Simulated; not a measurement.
# H2Cl2Zr2, PBEsol: a self-consistent calculation at fixed positions

Program: an electronic-structure code (development build), plane waves with its own PAW datasets. The cell is a known structure type with other elements put in, then strained and with its atoms displaced. It was generated, and needn't be a real material.

## Input

Lengths are in Å, energies in eV and positions fractional. Keys for the starting density, mixing and convergence are left out.

```yaml
crystal:
  lattice:
    - [1.700912, 2.979284, -0.041729]
    - [-1.786255, 3.028557, -0.030378]
    - [-1.785575, 0.924102, 8.363412]
  atoms:
    - { symbol: H, position: [0.262554, 0.560262, 0.595874] }
    - { symbol: H, position: [0.8331, 0.388893, 0.414317] }
    - { symbol: Cl, position: [0.390255, 0.233231, 0.171337] }
    - { symbol: Cl, position: [0.632409, 0.752752, 0.842831] }
    - { symbol: Zr, position: [0.115689, 0.785702, 0.346026] }
    - { symbol: Zr, position: [0.857618, 0.259201, 0.649032] }
kpoints:
  mp_grid: { grid: [6, 6, 2], shift: [0.5, 0.5, 0.5] }
magnetization:
  spin_polarized: false
scf:
  occupations: { method: fermi_dirac, width: 0.032 }
  lower_state_search: "off"
hamiltonian:
  pseudopotentials: { kind: paw }
  xc: pbesol
basis:
  ecutwfc: 420
```

## Result

- Free energy: -10416.1009 eV per cell, -1736.0168 eV per atom (its zero depends on the PAW datasets)
- Energy extrapolated to zero smearing: -10416.0952 eV per cell
- Valence electrons: 40
- k-points at the start of the run: 36
- Spin: not polarised

Electrons near each atom are the smooth valence density's integral over a sphere (radii in Å: H 0.66, Cl 1.28, Zr 1.40). The spheres may overlap, only waves up to 11 Å⁻¹ are summed, and the values aren't ionic charges.

| Atom | Electrons |
|---|---|
| H 1 | 0.75 |
| H 2 | 0.73 |
| Cl 3 | 6.38 |
| Cl 4 | 6.30 |
| Zr 5 | 10.29 |
| Zr 6 | 10.28 |

Long-wave Fourier components of the smooth valence density, as its integral over the cell times exp(-iG·r), in electrons:

| h k l | d, Å | Re | Im |
|---|---|---|---|
| 0 0 1 | 8.368 | -7.59 | -0.42 |
| 0 0 2 | 4.184 | -9.05 | 0.22 |
| 0 1 1 | 3.028 | 3.89 | -1.08 |
| 1 1 0 | 2.990 | 4.55 | -0.45 |
| 0 1 0 | 2.970 | 0.23 | -0.30 |
| 1 0 0 | 2.951 | 3.28 | 0.92 |
| 1 0 -1 | 2.910 | 2.78 | 0.40 |
| 1 1 1 | 2.904 | 1.04 | 0.05 |
| 0 0 3 | 2.789 | 4.37 | 1.33 |
| 0 1 2 | 2.739 | -15.5 | 1.39 |
| 1 1 -1 | 2.734 | -15.6 | 0.60 |
| 1 0 1 | 2.672 | -15.1 | -0.52 |
| 0 1 -1 | 2.616 | -2.33 | 2.05 |
| 1 0 -2 | 2.582 | -2.62 | -0.69 |

This state isn't known to be the ground state.
